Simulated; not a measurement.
# TmSi2Mn2, PBE +U: a self-consistent calculation at fixed positions

Program: an electronic-structure code (development build), plane waves with its own PAW datasets. The cell is a known structure type with other elements put in, at an estimated volume. It was generated, and needn't be a real material.

## Input

Lengths are in Å, energies in eV and positions fractional. Keys for the starting density, mixing and convergence are left out.

```yaml
crystal:
  lattice:
    - [0.0, 4.17656969, 0.0]
    - [4.17656969, 0.0, 0.0]
    - [2.08828484, 2.08828484, -4.77330895]
  atoms:
    - { symbol: Tm, position: [0.0, 0.0, 0.0], spin: 2.0 }
    - { symbol: Si, position: [0.375, 0.375, 0.25] }
    - { symbol: Si, position: [0.625, 0.625, 0.75] }
    - { symbol: Mn, position: [0.75, 0.25, 0.5], spin: -4.5 }
    - { symbol: Mn, position: [0.25, 0.75, 0.5], spin: 4.5 }
kpoints:
  mp_grid: { grid: [5, 5, 4], shift: [0.5, 0.5, 0.5] }
magnetization:
  spin_polarized: true
scf:
  occupations: { method: fermi_dirac, width: 0.0677 }
hamiltonian:
  pseudopotentials: { kind: paw }
  xc: pbe
  hubbard:
    projectors: all-electron-ortho-atomic
    sites:
      - { species: Mn, l: d, u_eff: 6.47 }
      - { species: Tm, l: f, u_eff: 2.79 }
basis:
  ecutwfc: 420
```

## Result

- Free energy: -21976.1015 eV per cell, -4395.2203 eV per atom (its zero depends on the PAW datasets)
- Energy extrapolated to zero smearing: -21976.0850 eV per cell
- Valence electrons: 61
- k-points at the start of the run: 30
- Spin: collinear
- Total spin moment of the cell: about 1.2 μB

Electrons near each atom are the smooth valence density's integral over a sphere (radii in Å: Tm 1.40, Si 1.40, Mn 1.40). The spheres may overlap, only waves up to 11 Å⁻¹ are summed, and the values aren't ionic charges. The spin moments are the program's own, from other spheres that don't overlap.

| Atom | Electrons | Spin moment, μB |
|---|---|---|
| Tm 1 | 20.97 | 1.20 |
| Si 2 | 3.83 | 0.00 |
| Si 3 | 3.83 | 0.00 |
| Mn 4 | 14.55 | -4.02 |
| Mn 5 | 14.55 | 4.02 |

Long-wave Fourier components of the smooth valence density, as its integral over the cell times exp(-iG·r), in electrons:

| h k l | d, Å | Re | Im |
|---|---|---|---|
| 0 0 1 | 4.773 | -6.07 | 0.00 |
| 0 1 0 | 3.826 | 15.1 | 0.00 |
| 0 1 1 | 3.826 | 15.1 | 0.00 |
| 1 0 0 | 3.826 | 15.1 | 0.00 |
| 1 0 1 | 3.826 | 15.1 | 0.00 |
| 1 1 1 | 2.953 | -2.67 | 0.00 |
| 1 -1 0 | 2.953 | -2.66 | 0.00 |
| 0 1 2 | 2.531 | 15.1 | 0.00 |
| 0 1 -1 | 2.531 | 15.1 | 0.00 |
| 1 0 2 | 2.531 | 15.1 | 0.00 |
| 1 0 -1 | 2.531 | 15.1 | 0.00 |
| 1 1 0 | 2.511 | 32.3 | 0.00 |
| 1 1 2 | 2.511 | 32.3 | 0.00 |
| 1 -1 1 | 2.511 | 32.3 | 0.00 |

This state isn't known to be the ground state. An open f shell has many self-consistent states, and a run often ends in a higher one.
